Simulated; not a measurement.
# Ge4S8Tl4, LDA: a self-consistent calculation at fixed positions

Program: an electronic-structure code (development build), plane waves with its own PAW datasets. The cell is a known structure type with other elements put in, then strained and with its atoms displaced. It was generated, and needn't be a real material.

## Input

Lengths are in Å, energies in eV and positions fractional. Keys for the starting density, mixing and convergence are left out.

```yaml
crystal:
  lattice:
    - [8.520054, 0.026782, 0.05285]
    - [0.012009, 3.744119, -0.066825]
    - [4.177853, -0.180468, 11.165133]
  atoms:
    - { symbol: Ge, position: [0.593084, 0.278817, 0.605302] }
    - { symbol: Ge, position: [0.425634, 0.779848, 0.383322] }
    - { symbol: Ge, position: [0.173064, 0.243089, 0.874122] }
    - { symbol: Ge, position: [0.842492, 0.733937, 0.10125] }
    - { symbol: S, position: [0.587198, 0.381614, 0.141508] }
    - { symbol: S, position: [0.438299, 0.727665, 0.87084] }
    - { symbol: Tl, position: [0.053338, 0.245619, 0.633354] }
    - { symbol: Tl, position: [0.948822, 0.697034, 0.347438] }
    - { symbol: S, position: [0.644345, 0.204245, 0.397461] }
    - { symbol: S, position: [0.341073, 0.685152, 0.609796] }
    - { symbol: Tl, position: [0.696324, 0.280499, 0.871745] }
    - { symbol: Tl, position: [0.33699, 0.771395, 0.112711] }
    - { symbol: S, position: [0.199226, 0.285844, 0.399709] }
    - { symbol: S, position: [0.811983, 0.780803, 0.598449] }
    - { symbol: S, position: [0.093365, 0.278695, 0.088969] }
    - { symbol: S, position: [0.954425, 0.740673, 0.888651] }
kpoints:
  mp_grid: { grid: [3, 5, 2], shift: [0.5, 0.5, 0.5] }
magnetization:
  spin_polarized: false
scf:
  occupations: { method: fermi_dirac }
  lower_state_search: "off"
hamiltonian:
  pseudopotentials: { kind: paw }
  xc: lda
basis:
  ecutwfc: 420
```

## Result

- Free energy: -68407.3776 eV per cell, -4275.4611 eV per atom (its zero depends on the PAW datasets)
- Energy extrapolated to zero smearing: -68407.2097 eV per cell
- Valence electrons: 156
- k-points at the start of the run: 15
- Spin: not polarised

Electrons near each atom are the smooth valence density's integral over a sphere (radii in Å: Ge 1.40, S 1.32, Tl 1.40). The spheres may overlap, only waves up to 11 Å⁻¹ are summed, and the values aren't ionic charges.

| Atom | Electrons |
|---|---|
| Ge 1 | 12.65 |
| Ge 2 | 12.58 |
| Ge 3 | 12.62 |
| Ge 4 | 12.67 |
| S 5 | 5.17 |
| S 6 | 5.12 |
| Tl 7 | 11.25 |
| Tl 8 | 11.22 |
| S 9 | 5.24 |
| S 10 | 5.14 |
| Tl 11 | 11.22 |
| Tl 12 | 11.24 |
| S 13 | 5.19 |
| S 14 | 5.18 |
| S 15 | 5.22 |
| S 16 | 5.29 |

Long-wave Fourier components of the smooth valence density, as its integral over the cell times exp(-iG·r), in electrons:

| h k l | d, Å | Re | Im |
|---|---|---|---|
| 0 0 1 | 11.134 | 0.72 | 1.30 |
| 1 0 0 | 7.960 | 0.40 | 0.44 |
| 1 0 1 | 7.955 | 7.88 | 1.65 |
| 1 0 -1 | 5.599 | 10.6 | -3.26 |
| 1 0 2 | 5.594 | 5.07 | 0.26 |
| 0 0 2 | 5.567 | 10.9 | 0.84 |
| 2 0 1 | 4.260 | 7.70 | -0.73 |
| 2 0 0 | 3.980 | 4.09 | -0.03 |
| 2 0 2 | 3.977 | -1.26 | 1.14 |
| 1 0 -2 | 3.949 | -12.4 | 1.27 |
| 1 0 3 | 3.945 | 0.68 | 1.81 |
| 0 1 0 | 3.742 | -7.92 | 0.60 |
| 0 0 3 | 3.711 | 0.64 | -0.34 |
| 0 1 -1 | 3.586 | -36.1 | 3.75 |

This state isn't known to be the ground state.
